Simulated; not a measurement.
# O8Ta2Lu2, r2SCAN: a self-consistent calculation at fixed positions

Program: an electronic-structure code (development build), plane waves with its own PAW datasets. The cell matches entry 1530904 of the Crystallography Open Database, at 1.016 times its volume per atom.

## Input

Lengths are in Å, energies in eV and positions fractional. Keys for the starting density, mixing and convergence are left out.

```yaml
crystal:
  lattice:
    - [5.266989, 0.0, 0.0]
    - [0.0, 5.451936, 0.0]
    - [-0.538911, 0.0, 5.059455]
  atoms:
    - { symbol: O, position: [0.0995, 0.0844, 0.2505] }
    - { symbol: O, position: [0.4005, 0.0844, 0.7495] }
    - { symbol: O, position: [0.9005, 0.9156, 0.7495] }
    - { symbol: O, position: [0.5995, 0.9156, 0.2505] }
    - { symbol: O, position: [0.5018, 0.433, 0.2704] }
    - { symbol: O, position: [0.9982, 0.433, 0.7296] }
    - { symbol: O, position: [0.4982, 0.567, 0.7296] }
    - { symbol: O, position: [0.0018, 0.567, 0.2704] }
    - { symbol: Ta, position: [0.25, 0.3038, 0.0] }
    - { symbol: Ta, position: [0.75, 0.6962, 0.0] }
    - { symbol: Lu, position: [0.25, 0.7681, 0.5] }
    - { symbol: Lu, position: [0.75, 0.2319, 0.5] }
kpoints:
  mp_grid: { grid: [4, 4, 4], shift: [0.0, 0.5, 0.5] }
magnetization:
  spin_polarized: false
scf:
  occupations: { method: gaussian, width: 0.0181 }
  lower_state_search: "off"
hamiltonian:
  pseudopotentials: { kind: paw }
  xc: r2scan
basis:
  ecutwfc: 500
```

## Result

- Free energy: -53942.1924 eV per cell, -4495.1827 eV per atom (its zero depends on the PAW datasets)
- Energy extrapolated to zero smearing: -53942.1924 eV per cell
- Valence electrons: 124
- k-points at the start of the run: 16
- Spin: not polarised

Electrons near each atom are the smooth valence density's integral over a sphere (radii in Å: O 0.95, Ta 1.40, Lu 1.40). The spheres may overlap, only waves up to 11 Å⁻¹ are summed, and the values aren't ionic charges.

| Atom | Electrons |
|---|---|
| O 1 | 5.74 |
| O 2 | 5.74 |
| O 3 | 5.74 |
| O 4 | 5.74 |
| O 5 | 5.87 |
| O 6 | 5.87 |
| O 7 | 5.87 |
| O 8 | 5.87 |
| Ta 9 | 11.57 |
| Ta 10 | 11.57 |
| Lu 11 | 23.31 |
| Lu 12 | 23.31 |

Long-wave Fourier components of the smooth valence density, as its integral over the cell times exp(-iG·r), in electrons:

| h k l | d, Å | Re | Im |
|---|---|---|---|
| 0 1 0 | 5.452 | -2.60 | 0.00 |
| 0 0 1 | 5.059 | -26.3 | 0.00 |
| 1 1 0 | 3.777 | 17.2 | 0.00 |
| 1 -1 0 | 3.777 | -17.2 | 0.00 |
| 0 1 1 | 3.709 | -7.13 | 0.00 |
| 0 1 -1 | 3.709 | -7.13 | 0.00 |
| 1 1 -1 | 3.144 | -47.7 | 0.00 |
| 1 -1 -1 | 3.144 | 47.7 | 0.00 |
| 1 1 1 | 2.921 | -45.4 | 0.00 |
| 1 -1 1 | 2.921 | 45.4 | 0.00 |
| 0 2 0 | 2.726 | -21.1 | 0.00 |
| 2 0 0 | 2.619 | -20.9 | 0.00 |
| 0 0 2 | 2.530 | 9.65 | 0.00 |
| 2 0 -1 | 2.433 | 33.4 | 0.00 |

This state isn't known to be the ground state.
